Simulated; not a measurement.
# LuBi4O8BrTbI, PBE: a self-consistent calculation at fixed positions

Program: an electronic-structure code (development build), plane waves with its own PAW datasets. The cell is a stack of two films. It was generated, and needn't be a real material.

## Input

Lengths are in Å, energies in eV and positions fractional. Keys for the starting density, mixing and convergence are left out.

```yaml
crystal:
  lattice:
    - [3.821289, -0.028418, -0.002275]
    - [-0.028418, 3.861339, -0.027888]
    - [-0.011238, -0.137754, 18.580234]
  atoms:
    - { symbol: Lu, position: [0.674786, 0.512373, 0.279122] }
    - { symbol: Bi, position: [0.161593, 0.051343, 0.161204] }
    - { symbol: Bi, position: [0.159388, 0.979244, 0.412593] }
    - { symbol: O, position: [0.186688, 0.585653, 0.211011] }
    - { symbol: O, position: [0.689771, 0.987279, 0.223496] }
    - { symbol: O, position: [0.190385, 0.551304, 0.351958] }
    - { symbol: O, position: [0.640571, 0.069572, 0.363894] }
    - { symbol: Br, position: [0.667659, 0.509762, 0.056315] }
    - { symbol: O, position: [0.779243, 0.493999, 0.704128] }
    - { symbol: O, position: [0.266857, 0.017159, 0.711586] }
    - { symbol: O, position: [0.791006, 0.435566, 0.85627] }
    - { symbol: O, position: [0.275394, 0.028629, 0.865103] }
    - { symbol: Tb, position: [0.247795, 0.463539, 0.778749] }
    - { symbol: Bi, position: [0.791474, 0.990826, 0.660688] }
    - { symbol: Bi, position: [0.774151, 0.997905, 0.926196] }
    - { symbol: I, position: [0.290621, 0.414452, 0.529827] }
kpoints:
  mp_grid: { grid: [5, 5, 1], shift: [0.5, 0.0, 0.5] }
magnetization:
  spin_polarized: false
scf:
  occupations: { method: fermi_dirac }
  lower_state_search: "off"
hamiltonian:
  pseudopotentials: { kind: paw }
  xc: pbe
basis:
  ecutwfc: 420
```

## Result

- Free energy: -89097.8606 eV per cell, -5568.6163 eV per atom (its zero depends on the PAW datasets)
- Energy extrapolated to zero smearing: -89097.4821 eV per cell
- Valence electrons: 176
- k-points at the start of the run: 13
- Spin: not polarised

Electrons near each atom are the smooth valence density's integral over a sphere (radii in Å: Lu 1.40, Bi 1.40, O 0.95, Br 1.40, Tb 1.40, I 1.40). The spheres may overlap, only waves up to 11 Å⁻¹ are summed, and the values aren't ionic charges.

| Atom | Electrons |
|---|---|
| Lu 1 | 23.09 |
| Bi 2 | 12.90 |
| Bi 3 | 13.10 |
| O 4 | 5.79 |
| O 5 | 5.77 |
| O 6 | 5.77 |
| O 7 | 5.73 |
| Br 8 | 6.11 |
| O 9 | 5.80 |
| O 10 | 5.82 |
| O 11 | 5.67 |
| O 12 | 5.65 |
| Tb 13 | 17.05 |
| Bi 14 | 13.05 |
| Bi 15 | 12.76 |
| I 16 | 15.23 |

Long-wave Fourier components of the smooth valence density, as its integral over the cell times exp(-iG·r), in electrons:

| h k l | d, Å | Re | Im |
|---|---|---|---|
| 0 0 1 | 18.579 | -11.1 | -6.55 |
| 0 0 2 | 9.289 | -41.9 | 15.7 |
| 0 0 3 | 6.193 | -1.62 | 9.63 |
| 0 0 4 | 4.645 | 6.71 | 7.70 |
| 0 1 0 | 3.861 | -8.31 | -9.92 |
| 1 0 0 | 3.821 | 0.15 | -2.93 |
| 0 1 -1 | 3.791 | -0.92 | -2.72 |
| 0 1 1 | 3.769 | 16.8 | 6.97 |
| 1 0 -1 | 3.744 | -7.48 | 8.27 |
| 1 0 1 | 3.742 | 12.0 | 20.9 |
| 0 0 5 | 3.716 | -12.1 | 3.04 |
| 0 1 -2 | 3.584 | 20.0 | 0.80 |
| 0 1 2 | 3.547 | 19.0 | -8.55 |
| 1 0 -2 | 3.535 | 5.35 | -6.38 |

This state isn't known to be the ground state.
